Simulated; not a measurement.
# Ca2Ni2Ge2H2, a composed functional: a self-consistent calculation at fixed positions

Program: an electronic-structure code (development build), plane waves with its own PAW datasets. The cell is a crystal's, with a point defect. It was generated, and needn't be a real material.

## Input

Lengths are in Å, energies in eV and positions fractional. Keys for the starting density, mixing and convergence are left out.

```yaml
crystal:
  lattice:
    - [4.025696, 0.117153, -0.0293]
    - [0.117153, 3.877825, -0.038831]
    - [-0.056826, -0.07531, 7.735282]
  atoms:
    - { symbol: Ca, position: [0.181066, 0.276484, 0.17397] }
    - { symbol: Ca, position: [0.840615, 0.714355, 0.815479] }
    - { symbol: Ni, position: [0.727841, 0.25191, 0.516111] }
    - { symbol: Ni, position: [0.184512, 0.817583, 0.510668] }
    - { symbol: Ge, position: [0.248255, 0.212949, 0.652732] }
    - { symbol: H, position: [0.80879, 0.687018, 0.298152] }
    - { symbol: Ge, position: [0.787728, 0.254859, 0.990377] }
    - { symbol: H, position: [0.251488, 0.847321, 0.988575] }
kpoints:
  mp_grid: { grid: [5, 5, 3], shift: [0.0, 0.0, 0.0] }
magnetization:
  spin_polarized: false
scf:
  occupations: { method: tetrahedron }
  lower_state_search: "off"
hamiltonian:
  pseudopotentials: { kind: paw }
  xc: { exchange: rpw86, correlation: lyp }
basis:
  ecutwfc: 420
```

## Result

- Free energy: -24086.9874 eV per cell, -3010.8734 eV per atom (its zero depends on the PAW datasets)
- Valence electrons: 86
- k-points at the start of the run: 38
- Spin: not polarised

Electrons near each atom are the smooth valence density's integral over a sphere (radii in Å: Ca 1.40, Ni 1.38, Ge 1.40, H 0.66). The spheres may overlap, only waves up to 11 Å⁻¹ are summed, and the values aren't ionic charges.

| Atom | Electrons |
|---|---|
| Ca 1 | 8.91 |
| Ca 2 | 8.99 |
| Ni 3 | 17.64 |
| Ni 4 | 18.05 |
| Ge 5 | 13.89 |
| H 6 | 0.58 |
| Ge 7 | 13.43 |
| H 8 | 0.66 |

Long-wave Fourier components of the smooth valence density, as the integral over the cell of the density times exp(-iG·r), in electrons:

| h k l | d, Å | Re | Im |
|---|---|---|---|
| 0 0 1 | 7.734 | -20.3 | 13.8 |
| 1 0 0 | 4.020 | 13.8 | 0.47 |
| 0 1 0 | 3.872 | 5.80 | -21.7 |
| 0 0 2 | 3.867 | 28.6 | -14.1 |
| 1 0 -1 | 3.587 | 3.12 | 12.9 |
| 1 0 1 | 3.547 | -0.64 | 14.8 |
| 0 1 -1 | 3.489 | -7.09 | -5.67 |
| 0 1 1 | 3.436 | -8.98 | -1.03 |
| 1 1 0 | 2.875 | 16.0 | -3.37 |
| 1 0 -2 | 2.806 | 18.5 | 11.2 |
| 1 0 2 | 2.768 | -14.0 | 11.6 |
| 0 1 -2 | 2.763 | 22.9 | -4.52 |
| 1 1 -1 | 2.716 | -14.3 | 0.89 |
| 0 1 2 | 2.710 | -10.4 | -10.4 |

This state isn't known to be the ground state. Spin polarisation was switched off, and a magnetic state may lie much lower.
